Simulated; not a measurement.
# As4Th2, HSE06: a self-consistent calculation at fixed positions

Program: an electronic-structure code (development build), plane waves with its own PAW datasets. The cell is strained, with displaced atoms. It was generated, and needn't be a real material.

## Input

Lengths are in Å, energies in eV and positions fractional. Keys for the starting density, mixing and convergence are left out.

```yaml
crystal:
  lattice:
    - [4.079638, -0.026214, 0.023239]
    - [-0.026214, 3.945386, -0.039733]
    - [0.048769, -0.083386, 8.498458]
  atoms:
    - { symbol: As, position: [0.004511, 0.007088, 0.993063] }
    - { symbol: As, position: [0.492859, 0.491102, 0.007734] }
    - { symbol: As, position: [0.484266, 0.007719, 0.637636] }
    - { symbol: As, position: [0.019992, 0.495693, 0.357083] }
    - { symbol: Th, position: [0.508283, 0.003385, 0.284334] }
    - { symbol: Th, position: [0.987463, 0.498964, 0.721518] }
kpoints:
  mp_grid: { grid: [3, 3, 1], shift: [0, 0, 0] }
magnetization:
  spin_polarized: false
scf:
  occupations: { method: fermi_dirac }
hamiltonian:
  pseudopotentials: { kind: paw }
  xc: hse06
basis:
  ecutwfc: 420
```

## Result

The hybrid ran on the mesh above. Its free energy and density were then corrected to a 5×5×2 mesh, by adding the change that a PBE run showed between the two meshes.

- Free energy: -45907.7828 eV per cell, -7651.2971 eV per atom (its zero depends on the PAW datasets)
- Valence electrons: 84
- k-points at the start of the run: 5
- Spin: not polarised

Electrons near each atom are the smooth valence density's integral over a sphere (radii in Å: As 1.40, Th 1.40). The spheres may overlap, only waves up to 11 Å⁻¹ are summed, and the values aren't ionic charges.

| Atom | Electrons |
|---|---|
| As 1 | 14.03 |
| As 2 | 14.02 |
| As 3 | 14.34 |
| As 4 | 14.35 |
| Th 5 | 8.55 |
| Th 6 | 8.54 |

Long-wave Fourier components of the smooth valence density, as its integral over the cell times exp(-iG·r), in electrons:

| h k l | d, Å | Re | Im |
|---|---|---|---|
| 0 0 1 | 8.497 | 6.17 | -0.30 |
| 0 0 2 | 4.248 | 7.24 | 0.18 |
| 1 0 0 | 4.079 | -0.04 | -2.74 |
| 0 1 0 | 3.945 | 0.00 | -2.24 |
| 1 0 1 | 3.694 | 0.10 | -5.24 |
| 1 0 -1 | 3.661 | 0.94 | 6.66 |
| 0 1 -1 | 3.605 | -0.56 | -8.76 |
| 0 1 1 | 3.551 | -0.37 | 7.79 |
| 1 0 2 | 2.959 | -0.47 | 17.9 |
| 1 0 -2 | 2.926 | -0.97 | -19.2 |
| 0 1 -2 | 2.920 | 0.97 | 14.2 |
| 0 1 2 | 2.863 | 0.54 | -15.6 |
| 1 -1 0 | 2.854 | -6.58 | -0.04 |
| 0 0 3 | 2.832 | 39.7 | 0.51 |

This state isn't known to be the ground state.
